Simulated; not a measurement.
# Rh4As2, PBE: a self-consistent calculation at fixed positions

Program: an electronic-structure code (development build), plane waves with its own PAW datasets. The cell is a known structure type with other elements put in, then strained and with its atoms displaced. It was generated, and needn't be a real material.

## Input

Lengths are in Å, energies in eV and positions fractional. Keys for the starting density, mixing and convergence are left out.

```yaml
crystal:
  lattice:
    - [3.557173, -0.001726, 0.00573]
    - [-0.001726, 3.55575, -0.004389]
    - [0.009903, -0.007585, 6.159863]
  atoms:
    - { symbol: Rh, position: [0.99221, 0.975298, 0.001244] }
    - { symbol: Rh, position: [0.492711, 0.499674, 0.001618] }
    - { symbol: Rh, position: [0.009453, 0.495631, 0.755127] }
    - { symbol: Rh, position: [0.508777, 0.99009, 0.257192] }
    - { symbol: As, position: [0.993046, 0.499033, 0.36084] }
    - { symbol: As, position: [0.483063, 0.007927, 0.648707] }
kpoints:
  mp_grid: { grid: [5, 5, 3], shift: [0.0, 0.0, 0.5] }
magnetization:
  spin_polarized: false
scf:
  occupations: { method: fermi_dirac }
  lower_state_search: "off"
hamiltonian:
  pseudopotentials: { kind: paw }
  xc: pbe
basis:
  ecutwfc: 420
```

## Result

- Free energy: -35319.4767 eV per cell, -5886.5794 eV per atom (its zero depends on the PAW datasets)
- Energy extrapolated to zero smearing: -35319.3870 eV per cell
- Valence electrons: 98
- k-points at the start of the run: 38
- Spin: not polarised

Electrons near each atom are the smooth valence density's integral over a sphere (radii in Å: Rh 1.40, As 1.40). The spheres may overlap, only waves up to 11 Å⁻¹ are summed, and the values aren't ionic charges.

| Atom | Electrons |
|---|---|
| Rh 1 | 17.25 |
| Rh 2 | 17.24 |
| Rh 3 | 17.24 |
| Rh 4 | 17.12 |
| As 5 | 14.37 |
| As 6 | 14.40 |

Long-wave Fourier components of the smooth valence density, as the integral over the cell of the density times exp(-iG·r), in electrons:

| h k l | d, Å | Re | Im |
|---|---|---|---|
| 0 0 1 | 6.160 | 13.4 | 0.23 |
| 1 0 0 | 3.557 | 0.05 | -0.71 |
| 0 1 0 | 3.556 | -0.18 | 1.66 |
| 1 0 1 | 3.085 | 2.82 | 6.29 |
| 0 1 -1 | 3.083 | -1.85 | 7.83 |
| 0 0 2 | 3.080 | -4.71 | 1.59 |
| 0 1 1 | 3.076 | 0.87 | -3.87 |
| 1 0 -1 | 3.076 | -2.13 | -5.59 |
| 1 -1 0 | 2.516 | -17.5 | -0.40 |
| 1 1 0 | 2.514 | -17.8 | 1.56 |
| 1 -1 1 | 2.333 | 27.8 | 0.01 |
| 1 0 2 | 2.332 | -0.29 | 16.1 |
| 0 1 -2 | 2.331 | -0.68 | 16.9 |
| 1 1 1 | 2.328 | 26.4 | 2.17 |

This state isn't known to be the ground state.
